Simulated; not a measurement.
# Rb2PtS2, r2SCAN: a self-consistent calculation at fixed positions

Program: an electronic-structure code (development build), plane waves with its own PAW datasets. The cell is a known structure type with other elements put in, then strained and with its atoms displaced. It was generated, and needn't be a real material.

## Input

Lengths are in Å, energies in eV and positions fractional. Keys for the starting density, mixing and convergence are left out.

```yaml
crystal:
  lattice:
    - [-0.004263, -0.014693, 3.814173]
    - [4.863684, -3.665566, 1.916012]
    - [4.940551, 3.761653, -1.927139]
  atoms:
    - { symbol: Rb, position: [0.489435, 0.684227, 0.689726] }
    - { symbol: Rb, position: [0.504951, 0.30226, 0.305778] }
    - { symbol: Pt, position: [0.997857, 0.005533, 0.995181] }
    - { symbol: S, position: [0.7145, 0.782898, 0.205308] }
    - { symbol: S, position: [0.267396, 0.217307, 0.776458] }
kpoints:
  mp_grid: { grid: [5, 3, 3], shift: [0.0, 0.0, 0.0] }
magnetization:
  spin_polarized: false
scf:
  occupations: { method: methfessel_paxton, width: 0.0243 }
  lower_state_search: "off"
hamiltonian:
  pseudopotentials: { kind: paw }
  xc: r2scan
basis:
  ecutwfc: 500
```

## Result

- Free energy: -20909.6513 eV per cell, -4181.9303 eV per atom (its zero depends on the PAW datasets)
- Energy extrapolated to zero smearing: -20909.6513 eV per cell
- Valence electrons: 48
- k-points at the start of the run: 23
- Spin: not polarised

Electrons near each atom are the smooth valence density's integral over a sphere (radii in Å: Rb 1.40, Pt 1.40, S 1.32). The spheres may overlap, only waves up to 11 Å⁻¹ are summed, and the values aren't ionic charges.

| Atom | Electrons |
|---|---|
| Rb 1 | 7.47 |
| Rb 2 | 7.47 |
| Pt 3 | 16.91 |
| S 4 | 5.30 |
| S 5 | 5.32 |

Long-wave Fourier components of the smooth valence density, as the integral over the cell of the density times exp(-iG·r), in electrons:

| h k l | d, Å | Re | Im |
|---|---|---|---|
| 0 0 1 | 5.968 | 12.9 | 0.53 |
| 0 1 0 | 5.857 | 12.6 | -0.76 |
| 0 1 1 | 4.901 | 14.2 | -0.10 |
| 0 1 -1 | 3.706 | 16.7 | -0.16 |
| 1 0 -1 | 3.557 | 8.73 | -0.19 |
| 1 1 0 | 3.552 | 9.70 | -0.42 |
| 1 1 -1 | 3.402 | 0.87 | -1.06 |
| 1 0 0 | 3.381 | 1.52 | -0.06 |
| 0 1 2 | 3.012 | 19.3 | 0.95 |
| 0 0 2 | 2.984 | -0.07 | -0.06 |
| 0 2 1 | 2.969 | 18.8 | 0.36 |
| 0 2 0 | 2.929 | 0.04 | -1.23 |
| 1 0 -2 | 2.809 | 14.9 | -0.46 |
| 1 1 1 | 2.792 | 14.7 | 0.40 |

This state isn't known to be the ground state.
